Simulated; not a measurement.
# Bi11Se11, PBEsol: a self-consistent calculation at fixed positions

Program: an electronic-structure code (development build), plane waves with its own PAW datasets. The cell is a slab in vacuum. It was generated, and needn't be a real material.

## Input

Lengths are in Å, energies in eV and positions fractional. Keys for the starting density, mixing and convergence are left out.

```yaml
crystal:
  lattice:
    - [4.220035, 0.0, 0.0]
    - [2.037328, -3.686582, 0.0]
    - [0.0, 0.0, 52.717483]
  atoms:
    - { symbol: Bi, position: [0.075639, 0.080713, 0.16123683] }
    - { symbol: Bi, position: [0.428626, 0.395169, 0.2241983] }
    - { symbol: Bi, position: [0.76592, 0.746545, 0.29016081] }
    - { symbol: Bi, position: [0.093167, 0.098071, 0.35238645] }
    - { symbol: Bi, position: [0.420475, 0.435272, 0.41934522] }
    - { symbol: Bi, position: [0.786474, 0.773777, 0.48546399] }
    - { symbol: Bi, position: [0.141128, 0.082315, 0.54987531] }
    - { symbol: Bi, position: [0.478125, 0.439121, 0.61218429] }
    - { symbol: Bi, position: [0.784261, 0.751272, 0.67747917] }
    - { symbol: Bi, position: [0.123425, 0.106759, 0.74311402] }
    - { symbol: Bi, position: [0.509064, 0.42238, 0.80784827] }
    - { symbol: Se, position: [0.730896, 0.757339, 0.19502304] }
    - { symbol: Se, position: [0.100303, 0.091412, 0.25610565] }
    - { symbol: Se, position: [0.456568, 0.410687, 0.32243087] }
    - { symbol: Se, position: [0.789645, 0.748887, 0.38889719] }
    - { symbol: Se, position: [0.124448, 0.059953, 0.45219957] }
    - { symbol: Se, position: [0.478768, 0.399284, 0.51717815] }
    - { symbol: Se, position: [0.81889, 0.72087, 0.58104685] }
    - { symbol: Se, position: [0.123665, 0.110283, 0.6475482] }
    - { symbol: Se, position: [0.491261, 0.443707, 0.7133592] }
    - { symbol: Se, position: [0.857543, 0.749995, 0.77326374] }
    - { symbol: Se, position: [0.163814, 0.105464, 0.83876317] }
kpoints:
  mp_grid: { grid: [5, 5, 1], shift: [0.5, 0.0, 0.0] }
magnetization:
  spin_polarized: false
scf:
  occupations: { method: fermi_dirac }
  lower_state_search: "off"
hamiltonian:
  pseudopotentials: { kind: paw }
  xc: pbesol
efield:
  axis: 3
  dipole_correction: true
basis:
  ecutwfc: 420
```

## Result

- Free energy: -194330.9416 eV per cell, -8833.2246 eV per atom (its zero depends on the PAW datasets)
- Energy extrapolated to zero smearing: -194330.7218 eV per cell
- Valence electrons: 341
- k-points at the start of the run: 13
- Spin: not polarised

Electrons near each atom are the smooth valence density's integral over a sphere (radii in Å: Bi 1.40, Se 1.40). The spheres may overlap, only waves up to 11 Å⁻¹ are summed, and the values aren't ionic charges.

| Atom | Electrons |
|---|---|
| Bi 1 | 12.66 |
| Bi 2 | 12.76 |
| Bi 3 | 12.73 |
| Bi 4 | 12.73 |
| Bi 5 | 12.72 |
| Bi 6 | 12.73 |
| Bi 7 | 12.74 |
| Bi 8 | 12.75 |
| Bi 9 | 12.73 |
| Bi 10 | 12.76 |
| Bi 11 | 12.65 |
| Se 12 | 14.95 |
| Se 13 | 14.94 |
| Se 14 | 15.00 |
| Se 15 | 14.95 |
| Se 16 | 14.97 |
| Se 17 | 14.98 |
| Se 18 | 14.99 |
| Se 19 | 14.95 |
| Se 20 | 14.99 |
| Se 21 | 15.03 |
| Se 22 | 14.83 |

Long-wave Fourier components of the smooth valence density, as its integral over the cell times exp(-iG·r), in electrons:

| h k l | d, Å | Re | Im |
|---|---|---|---|
| 0 0 1 | 52.718 | -120 | 0.98 |
| 0 0 2 | 26.359 | -74.9 | 0.03 |
| 0 0 3 | 17.573 | -21.7 | 0.91 |
| 0 0 4 | 13.179 | 20.7 | -0.78 |
| 0 0 5 | 10.543 | 30.8 | 0.60 |
| 0 0 6 | 8.786 | 16.0 | -2.95 |
| 0 0 7 | 7.531 | -1.54 | -1.71 |
| 0 0 8 | 6.590 | -16.7 | 4.28 |
| 0 0 9 | 5.857 | -12.3 | 6.21 |
| 0 0 10 | 5.272 | -6.32 | -4.74 |
| 0 0 11 | 4.793 | 2.86 | -6.90 |
| 0 0 12 | 4.393 | 21.2 | 2.28 |
| 0 0 13 | 4.055 | 2.78 | -0.12 |
| 0 0 14 | 3.765 | -4.39 | -0.20 |

This state isn't known to be the ground state.
